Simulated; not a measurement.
# F5CrCs2, PBE +U: a self-consistent calculation at fixed positions

Program: an electronic-structure code (development build), plane waves with its own PAW datasets. The cell is a crystal's, with a point defect. It was generated, and needn't be a real material. It carries a charge of +1 e.

## Input

Lengths are in Å, energies in eV and positions fractional. Keys for the starting density, mixing and convergence are left out.

```yaml
crystal:
  lattice:
    - [-0.127528, 4.213558, 4.511165]
    - [4.132713, -0.036576, 4.420213]
    - [4.383023, 4.372916, -0.286886]
  atoms:
    - { symbol: F, position: [0.788418, 0.177587, 0.203318] }
    - { symbol: F, position: [0.19888, 0.756903, 0.229673] }
    - { symbol: F, position: [0.210929, 0.751383, 0.83905] }
    - { symbol: F, position: [0.796748, 0.172544, 0.81955] }
    - { symbol: F, position: [0.185189, 0.199447, 0.81524] }
    - { symbol: Cr, position: [0.033488, 0.976345, 0.029347] }
    - { symbol: Cs, position: [0.243231, 0.224511, 0.256756] }
    - { symbol: Cs, position: [0.761438, 0.788305, 0.749988] }
kpoints:
  mp_grid: { grid: [4, 4, 4], shift: [0.5, 0.5, 0.5] }
magnetization:
  spin_polarized: true
scf:
  occupations: { method: fermi_dirac }
hamiltonian:
  pseudopotentials: { kind: paw }
  xc: pbe
  hubbard:
    projectors: all-electron-ortho-atomic
    sites: [{ species: Cr, l: d, u: 4.87, j: 0.88 }]
total_charge: 1
basis:
  ecutwfc: 420
```

## Result

- Free energy: -18768.4046 eV per cell, -2346.0506 eV per atom (its zero depends on the PAW datasets)
- Energy extrapolated to zero smearing: -18768.4045 eV per cell
- Valence electrons: 66
- k-points at the start of the run: 32
- Spin: collinear
- Total spin moment of the cell: about 2.0 μB

Electrons near each atom are the smooth valence density's integral over a sphere (radii in Å: F 0.96, Cr 1.40, Cs 1.40). The spheres may overlap, only waves up to 11 Å⁻¹ are summed, and the values aren't ionic charges. The spin moments are the program's own, from other spheres that don't overlap.

| Atom | Electrons | Spin moment, μB |
|---|---|---|
| F 1 | 6.77 | 0.02 |
| F 2 | 6.83 | 0.03 |
| F 3 | 6.71 | 0.01 |
| F 4 | 6.69 | 0.01 |
| F 5 | 6.72 | 0.05 |
| Cr 6 | 16.22 | 1.36 |
| Cs 7 | 6.67 | 0.00 |
| Cs 8 | 6.68 | 0.00 |

Eigenvalues of the Hubbard occupation matrices (spin up; spin down):

- Cr 6 3d: 0.27 0.28 0.37 0.97 0.97; 0.15 0.16 0.24 0.26 0.33

Long-wave Fourier components of the smooth valence density, as the integral over the cell of the density times exp(-iG·r), in electrons:

| h k l | d, Å | Re | Im |
|---|---|---|---|
| 0 0 1 | 5.352 | 22.8 | 2.92 |
| 1 0 0 | 5.101 | 21.5 | -8.32 |
| 0 1 0 | 4.967 | 21.8 | -3.33 |
| 1 1 1 | 4.922 | 19.6 | -7.83 |
| 1 1 0 | 4.593 | 20.8 | 1.43 |
| 0 1 1 | 4.309 | 9.70 | -0.41 |
| 1 0 1 | 4.307 | 7.98 | -3.92 |
| 1 0 -1 | 3.283 | 15.2 | -3.73 |
| 0 1 -1 | 3.210 | 12.9 | -0.53 |
| 1 1 2 | 3.086 | 3.56 | -3.95 |
| 2 1 1 | 3.078 | 12.2 | -8.12 |
| 1 2 1 | 3.019 | 12.3 | -4.26 |
| 1 -1 0 | 3.008 | 1.42 | 1.51 |
| 1 1 -1 | 2.847 | 12.0 | 5.82 |

This state isn't known to be the ground state.
